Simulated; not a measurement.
# Ta4Te4Se4Ga, PBE: a self-consistent calculation at fixed positions

Program: an electronic-structure code (development build), plane waves with its own PAW datasets. The cell is strained, with displaced atoms. It was generated, and needn't be a real material.

## Input

Lengths are in Å, energies in eV and positions fractional. Keys for the starting density, mixing and convergence are left out.

```yaml
crystal:
  lattice:
    - [0.021682, 5.639447, 5.599877]
    - [5.496236, 0.073481, 5.548078]
    - [5.41063, 5.502041, 0.159087]
  atoms:
    - { symbol: Ta, position: [0.582881, 0.590892, 0.593591] }
    - { symbol: Ta, position: [0.188013, 0.647445, 0.576315] }
    - { symbol: Ta, position: [0.587381, 0.618218, 0.19715] }
    - { symbol: Ta, position: [0.601953, 0.233845, 0.590456] }
    - { symbol: Te, position: [0.861886, 0.865732, 0.830279] }
    - { symbol: Te, position: [0.403776, 0.848645, 0.883253] }
    - { symbol: Te, position: [0.8585, 0.861183, 0.414478] }
    - { symbol: Te, position: [0.890502, 0.427804, 0.846981] }
    - { symbol: Se, position: [0.358118, 0.37078, 0.361965] }
    - { symbol: Se, position: [0.938708, 0.360402, 0.345337] }
    - { symbol: Se, position: [0.370177, 0.365886, 0.889219] }
    - { symbol: Se, position: [0.369005, 0.890367, 0.365176] }
    - { symbol: Ga, position: [0.997813, 0.004079, 0.975024] }
kpoints:
  mp_grid: { grid: [3, 3, 3], shift: [0.0, 0.5, 0.5] }
magnetization:
  spin_polarized: false
scf:
  occupations: { method: fermi_dirac }
  lower_state_search: "off"
hamiltonian:
  pseudopotentials: { kind: paw }
  xc: pbe
basis:
  ecutwfc: 420
```

## Result

- Free energy: -93313.2839 eV per cell, -7177.9449 eV per atom (its zero depends on the PAW datasets)
- Energy extrapolated to zero smearing: -93313.1984 eV per cell
- Valence electrons: 193
- k-points at the start of the run: 14
- Spin: not polarised

Electrons near each atom are the smooth valence density's integral over a sphere (radii in Å: Ta 1.40, Te 1.40, Se 1.40, Ga 1.40). The spheres may overlap, only waves up to 11 Å⁻¹ are summed, and the values aren't ionic charges.

| Atom | Electrons |
|---|---|
| Ta 1 | 11.26 |
| Ta 2 | 11.35 |
| Ta 3 | 11.22 |
| Ta 4 | 11.20 |
| Te 5 | 14.28 |
| Te 6 | 14.20 |
| Te 7 | 14.17 |
| Te 8 | 14.18 |
| Se 9 | 14.97 |
| Se 10 | 14.93 |
| Se 11 | 15.23 |
| Se 12 | 15.44 |
| Ga 13 | 11.96 |

Long-wave Fourier components of the smooth valence density, as its integral over the cell times exp(-iG·r), in electrons:

| h k l | d, Å | Re | Im |
|---|---|---|---|
| 1 1 1 | 6.436 | -20.0 | -8.26 |
| 1 0 0 | 6.401 | -10.1 | 3.06 |
| 0 1 0 | 6.324 | -14.9 | 13.8 |
| 0 0 1 | 6.192 | -15.7 | 9.47 |
| 1 0 1 | 5.531 | 4.11 | 2.96 |
| 1 1 0 | 5.491 | 11.3 | -0.23 |
| 0 1 1 | 5.441 | 9.45 | -0.58 |
| 2 1 1 | 3.974 | 18.5 | -4.22 |
| 1 2 1 | 3.904 | 20.1 | -1.48 |
| 1 -1 0 | 3.903 | 15.5 | 4.96 |
| 1 1 2 | 3.855 | 17.9 | -5.78 |
| 1 0 -1 | 3.827 | 16.1 | -3.67 |
| 0 1 -1 | 3.824 | 15.0 | -2.74 |
| 2 0 1 | 3.369 | 13.7 | 10.5 |

This state isn't known to be the ground state.
